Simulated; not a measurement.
# Sr4Zn4As6, PBE: a self-consistent calculation at fixed positions

Program: an electronic-structure code (development build), plane waves with its own PAW datasets. The cell is strained, with displaced atoms. It was generated, and needn't be a real material.

## Input

Lengths are in Å, energies in eV and positions fractional. Keys for the starting density, mixing and convergence are left out.

```yaml
crystal:
  lattice:
    - [0.008526, 4.150847, -0.056347]
    - [8.180304, -2.059259, 0.273573]
    - [-1.330906, 2.200392, -10.022945]
  atoms:
    - { symbol: Sr, position: [0.259672, 0.839741, 0.307213] }
    - { symbol: Sr, position: [0.826278, 0.121702, 0.648114] }
    - { symbol: Sr, position: [0.383236, 0.728329, 0.96282] }
    - { symbol: Sr, position: [0.61079, 0.293958, 0.024082] }
    - { symbol: Zn, position: [0.107209, 0.763258, 0.678545] }
    - { symbol: Zn, position: [0.999386, 0.257708, 0.324765] }
    - { symbol: Zn, position: [0.445296, 0.481797, 0.622765] }
    - { symbol: Zn, position: [0.613954, 0.531463, 0.357386] }
    - { symbol: As, position: [0.158171, 0.995745, 0.843444] }
    - { symbol: As, position: [0.962292, 0.98122, 0.153468] }
    - { symbol: As, position: [0.188874, 0.521854, 0.216458] }
    - { symbol: As, position: [0.78244, 0.509326, 0.79614] }
    - { symbol: As, position: [0.422443, 0.267801, 0.479511] }
    - { symbol: As, position: [0.66269, 0.764738, 0.567837] }
kpoints:
  mp_grid: { grid: [5, 3, 2], shift: [0.5, 0.0, 0.0] }
magnetization:
  spin_polarized: false
scf:
  occupations: { method: fermi_dirac }
  lower_state_search: "off"
hamiltonian:
  pseudopotentials: { kind: paw }
  xc: pbe
basis:
  ecutwfc: 420
```

## Result

- Free energy: -56597.0723 eV per cell, -4042.6480 eV per atom (its zero depends on the PAW datasets)
- Energy extrapolated to zero smearing: -56597.0090 eV per cell
- Valence electrons: 178
- k-points at the start of the run: 16
- Spin: not polarised

Electrons near each atom are the smooth valence density's integral over a sphere (radii in Å: Sr 1.40, Zn 1.40, As 1.40). The spheres may overlap, only waves up to 11 Å⁻¹ are summed, and the values aren't ionic charges.

| Atom | Electrons |
|---|---|
| Sr 1 | 8.21 |
| Sr 2 | 8.12 |
| Sr 3 | 8.08 |
| Sr 4 | 8.01 |
| Zn 5 | 11.61 |
| Zn 6 | 11.22 |
| Zn 7 | 11.68 |
| Zn 8 | 11.31 |
| As 9 | 14.05 |
| As 10 | 14.03 |
| As 11 | 14.31 |
| As 12 | 14.17 |
| As 13 | 14.47 |
| As 14 | 14.32 |

Long-wave Fourier components of the smooth valence density, as its integral over the cell times exp(-iG·r), in electrons:

| h k l | d, Å | Re | Im |
|---|---|---|---|
| 0 0 1 | 9.948 | -20.5 | 2.67 |
| 0 1 0 | 8.080 | -14.7 | 7.33 |
| 0 1 -1 | 6.838 | 29.5 | -0.15 |
| 0 1 1 | 5.826 | 0.70 | 7.34 |
| 0 0 2 | 4.974 | -20.0 | -5.76 |
| 0 1 -2 | 4.580 | -6.57 | -4.59 |
| 0 2 0 | 4.040 | 9.10 | 5.60 |
| 1 -1 1 | 3.984 | 8.54 | -3.74 |
| 0 2 -1 | 3.974 | 21.9 | 0.28 |
| 0 1 2 | 3.959 | 20.3 | -15.5 |
| 1 0 0 | 3.958 | 2.16 | -5.71 |
| 1 0 1 | 3.936 | 8.22 | -14.3 |
| 1 -1 0 | 3.883 | 25.1 | -11.3 |
| 0 2 1 | 3.548 | 30.5 | -2.08 |

This state isn't known to be the ground state.
